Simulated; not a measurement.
# O6Ba2MoMn, PBE: a self-consistent calculation at fixed positions

Program: an electronic-structure code (development build), plane waves with its own PAW datasets. The cell is strained, with displaced atoms. It was generated, and needn't be a real material.

## Input

Lengths are in Å, energies in eV and positions fractional. Keys for the starting density, mixing and convergence are left out.

```yaml
crystal:
  lattice:
    - [0.019792, 4.004833, 3.996962]
    - [4.166518, -0.081467, 4.098221]
    - [4.134512, 4.074087, -0.049462]
  atoms:
    - { symbol: O, position: [0.777136, 0.275341, 0.170399] }
    - { symbol: O, position: [0.288669, 0.708396, 0.24257] }
    - { symbol: O, position: [0.25366, 0.72637, 0.729861] }
    - { symbol: O, position: [0.767774, 0.2267, 0.760237] }
    - { symbol: O, position: [0.238448, 0.260726, 0.771612] }
    - { symbol: O, position: [0.720864, 0.723536, 0.245581] }
    - { symbol: Ba, position: [0.187044, 0.321293, 0.28364] }
    - { symbol: Ba, position: [0.682702, 0.763618, 0.79719] }
    - { symbol: Mo, position: [0.51292, 0.467166, 0.534061] }
    - { symbol: Mn, position: [0.011359, 0.003734, 0.013321] }
kpoints:
  mp_grid: { grid: [4, 4, 4], shift: [0.0, 0.0, 0.0] }
magnetization:
  spin_polarized: false
scf:
  occupations: { method: tetrahedron }
  lower_state_search: "off"
hamiltonian:
  pseudopotentials: { kind: paw }
  xc: pbe
basis:
  ecutwfc: 420
```

## Result

- Free energy: -24163.4127 eV per cell, -2416.3413 eV per atom (its zero depends on the PAW datasets)
- Valence electrons: 85
- k-points at the start of the run: 36
- Spin: not polarised

Electrons near each atom are the smooth valence density's integral over a sphere (radii in Å: O 0.95, Ba 1.40, Mo 1.40, Mn 1.40). The spheres may overlap, only waves up to 11 Å⁻¹ are summed, and the values aren't ionic charges.

| Atom | Electrons |
|---|---|
| O 1 | 5.66 |
| O 2 | 5.68 |
| O 3 | 5.66 |
| O 4 | 5.67 |
| O 5 | 5.68 |
| O 6 | 5.68 |
| Ba 7 | 7.49 |
| Ba 8 | 7.48 |
| Mo 9 | 13.23 |
| Mn 10 | 14.95 |

Long-wave Fourier components of the smooth valence density, as its integral over the cell times exp(-iG·r), in electrons:

| h k l | d, Å | Re | Im |
|---|---|---|---|
| 0 1 0 | 4.814 | -3.48 | -1.99 |
| 0 0 1 | 4.765 | 6.19 | 1.52 |
| 1 1 1 | 4.687 | 1.18 | -1.98 |
| 1 0 0 | 4.657 | 1.45 | -0.17 |
| 0 1 1 | 4.140 | 22.7 | 2.84 |
| 1 0 1 | 4.078 | 20.5 | -1.43 |
| 1 1 0 | 4.070 | 21.4 | -4.01 |
| 0 1 -1 | 2.936 | 13.8 | -1.89 |
| 1 2 1 | 2.921 | 15.0 | -4.80 |
| 1 -1 0 | 2.909 | 14.0 | 6.23 |
| 1 1 2 | 2.902 | 14.7 | -11.0 |
| 1 0 -1 | 2.885 | 14.4 | 5.40 |
| 2 1 1 | 2.829 | 14.4 | -1.62 |
| 0 2 1 | 2.509 | 1.36 | -3.74 |

This state isn't known to be the ground state.
